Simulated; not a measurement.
# Be4Se4N4, PBE: a self-consistent calculation at fixed positions

Program: an electronic-structure code (development build), plane waves with its own PAW datasets. The cell is a known structure type with other elements put in, at an estimated volume. It was generated, and needn't be a real material.

## Input

Lengths are in Å, energies in eV and positions fractional. Keys for the starting density, mixing and convergence are left out.

```yaml
crystal:
  lattice:
    - [5.255929, 0.0, 0.0]
    - [0.0, 5.510621, 0.0]
    - [1.40955, 0.0, 5.513655]
  atoms:
    - { symbol: Be, position: [0.68802, 0.39152, 0.392] }
    - { symbol: Be, position: [0.81198, 0.89152, 0.108] }
    - { symbol: Be, position: [0.31198, 0.60848, 0.608] }
    - { symbol: Be, position: [0.18802, 0.10848, 0.892] }
    - { symbol: Se, position: [0.23485, 0.54156, 0.08928] }
    - { symbol: Se, position: [0.26515, 0.04156, 0.41072] }
    - { symbol: Se, position: [0.76515, 0.45844, 0.91072] }
    - { symbol: Se, position: [0.73485, 0.95844, 0.58928] }
    - { symbol: "N", position: [0.95138, 0.19521, 0.1993] }
    - { symbol: "N", position: [0.54862, 0.69521, 0.3007] }
    - { symbol: "N", position: [0.04862, 0.80479, 0.8007] }
    - { symbol: "N", position: [0.45138, 0.30479, 0.6993] }
kpoints:
  mp_grid: { grid: [4, 3, 3], shift: [0.0, 0.0, 0.0] }
magnetization:
  spin_polarized: false
scf:
  occupations: { method: fermi_dirac, width: 0.0107 }
  lower_state_search: "off"
hamiltonian:
  pseudopotentials: { kind: paw }
  xc: pbe
basis:
  ecutwfc: 420
```

## Result

- Free energy: -23774.5032 eV per cell, -1981.2086 eV per atom (its zero depends on the PAW datasets)
- Energy extrapolated to zero smearing: -23774.5026 eV per cell
- Valence electrons: 92
- k-points at the start of the run: 14
- Spin: not polarised

Electrons near each atom are the smooth valence density's integral over a sphere (radii in Å: Be 1.31, Se 1.40, N 1.02). The spheres may overlap, only waves up to 11 Å⁻¹ are summed, and the values aren't ionic charges.

| Atom | Electrons |
|---|---|
| Be 1 | 2.02 |
| Be 2 | 2.02 |
| Be 3 | 2.02 |
| Be 4 | 2.02 |
| Se 5 | 14.80 |
| Se 6 | 14.80 |
| Se 7 | 14.80 |
| Se 8 | 14.80 |
| N 9 | 4.67 |
| N 10 | 4.67 |
| N 11 | 4.67 |
| N 12 | 4.67 |

Long-wave Fourier components of the smooth valence density, as its integral over the cell times exp(-iG·r), in electrons:

| h k l | d, Å | Re | Im |
|---|---|---|---|
| 1 0 1 | 4.311 | -10.1 | 0.00 |
| 0 1 1 | 3.898 | -37.0 | 0.00 |
| 0 1 -1 | 3.898 | -37.0 | 0.00 |
| 1 1 0 | 3.740 | 1.57 | 0.00 |
| 1 -1 0 | 3.740 | 1.57 | 0.00 |
| 1 1 1 | 3.395 | -1.25 | 0.00 |
| 1 -1 1 | 3.395 | 1.25 | 0.00 |
| 1 0 -1 | 3.350 | 27.6 | 0.00 |
| 1 1 -1 | 2.863 | 19.7 | 0.00 |
| 1 -1 -1 | 2.863 | -19.7 | 0.00 |
| 0 0 2 | 2.757 | 7.67 | 0.00 |
| 0 2 0 | 2.755 | 25.8 | 0.00 |
| 2 0 0 | 2.546 | -29.1 | 0.00 |
| 0 1 2 | 2.466 | 3.00 | 0.00 |

This state isn't known to be the ground state.
